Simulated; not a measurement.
# In4S8Mn2, r2SCAN +U: a self-consistent calculation at fixed positions

Program: an electronic-structure code (development build), plane waves with its own PAW datasets. The cell matches entry 1538640 of the Crystallography Open Database, at 1.031 times its volume per atom.

## Input

Lengths are in Å, energies in eV and positions fractional. Keys for the starting density, mixing and convergence are left out.

```yaml
crystal:
  lattice:
    - [0.0, 5.410148, 5.410148]
    - [5.410148, 0.0, 5.410148]
    - [5.410148, 5.410148, 0.0]
  atoms:
    - { symbol: In, position: [0.625, 0.625, 0.625] }
    - { symbol: In, position: [0.125, 0.625, 0.625] }
    - { symbol: In, position: [0.625, 0.625, 0.125] }
    - { symbol: In, position: [0.625, 0.125, 0.625] }
    - { symbol: S, position: [0.38, 0.38, 0.38] }
    - { symbol: S, position: [0.39, 0.87, 0.87] }
    - { symbol: S, position: [0.38, 0.38, 0.86] }
    - { symbol: S, position: [0.87, 0.39, 0.87] }
    - { symbol: S, position: [0.86, 0.38, 0.38] }
    - { symbol: S, position: [0.87, 0.87, 0.87] }
    - { symbol: S, position: [0.38, 0.86, 0.38] }
    - { symbol: S, position: [0.87, 0.87, 0.39] }
    - { symbol: Mn, position: [0.0, 0.0, 0.0] }
    - { symbol: Mn, position: [0.25, 0.25, 0.25] }
kpoints:
  mp_grid: { grid: [3, 3, 3], shift: [0.0, 0.0, 0.0] }
magnetization:
  spin_polarized: false
scf:
  occupations: { method: methfessel_paxton, width: 0.0633 }
  lower_state_search: "off"
hamiltonian:
  pseudopotentials: { kind: paw }
  xc: r2scan
  hubbard:
    projectors: all-electron-ortho-atomic
    sites: [{ species: Mn, l: d, u_eff: 3.98 }]
basis:
  ecutwfc: 500
```

## Result

- Free energy: -37501.2106 eV per cell, -2678.6579 eV per atom (its zero depends on the PAW datasets)
- Energy extrapolated to zero smearing: -37501.2114 eV per cell
- Valence electrons: 130
- k-points at the start of the run: 4
- Spin: not polarised

Electrons near each atom are the smooth valence density's integral over a sphere (radii in Å: In 1.40, S 1.32, Mn 1.40). The spheres may overlap, only waves up to 11 Å⁻¹ are summed, and the values aren't ionic charges.

| Atom | Electrons |
|---|---|
| In 1 | 11.35 |
| In 2 | 11.35 |
| In 3 | 11.35 |
| In 4 | 11.35 |
| S 5 | 5.36 |
| S 6 | 5.36 |
| S 7 | 5.36 |
| S 8 | 5.36 |
| S 9 | 5.36 |
| S 10 | 5.36 |
| S 11 | 5.36 |
| S 12 | 5.36 |
| Mn 13 | 14.07 |
| Mn 14 | 14.07 |

Eigenvalues of the Hubbard occupation matrices (for one spin):

- Mn 13 3d: 0.27 0.27 0.27 0.99 0.99
- Mn 14 3d: 0.27 0.27 0.27 0.99 0.99

Long-wave Fourier components of the smooth valence density, as its integral over the cell times exp(-iG·r), in electrons:

| h k l | d, Å | Re | Im |
|---|---|---|---|
| 0 0 1 | 6.247 | -3.53 | 3.53 |
| 0 1 0 | 6.247 | -3.53 | 3.53 |
| 1 0 0 | 6.247 | -3.53 | 3.53 |
| 1 1 1 | 6.247 | -3.53 | -3.53 |
| 0 1 -1 | 3.826 | 23.2 | 0.00 |
| 1 0 -1 | 3.826 | 23.2 | 0.00 |
| 1 1 2 | 3.826 | 23.2 | 0.00 |
| 1 2 1 | 3.826 | 23.2 | 0.00 |
| 1 -1 0 | 3.826 | 23.2 | 0.00 |
| 2 1 1 | 3.826 | 23.2 | 0.00 |
| 0 1 2 | 3.262 | 21.9 | 21.9 |
| 0 2 1 | 3.262 | 21.9 | 21.9 |
| 1 0 2 | 3.262 | 21.9 | 21.9 |
| 1 1 -1 | 3.262 | 21.9 | -21.9 |

A later search on this cell and these settings reached a state 75 meV per atom lower, so the state above isn't the ground state.
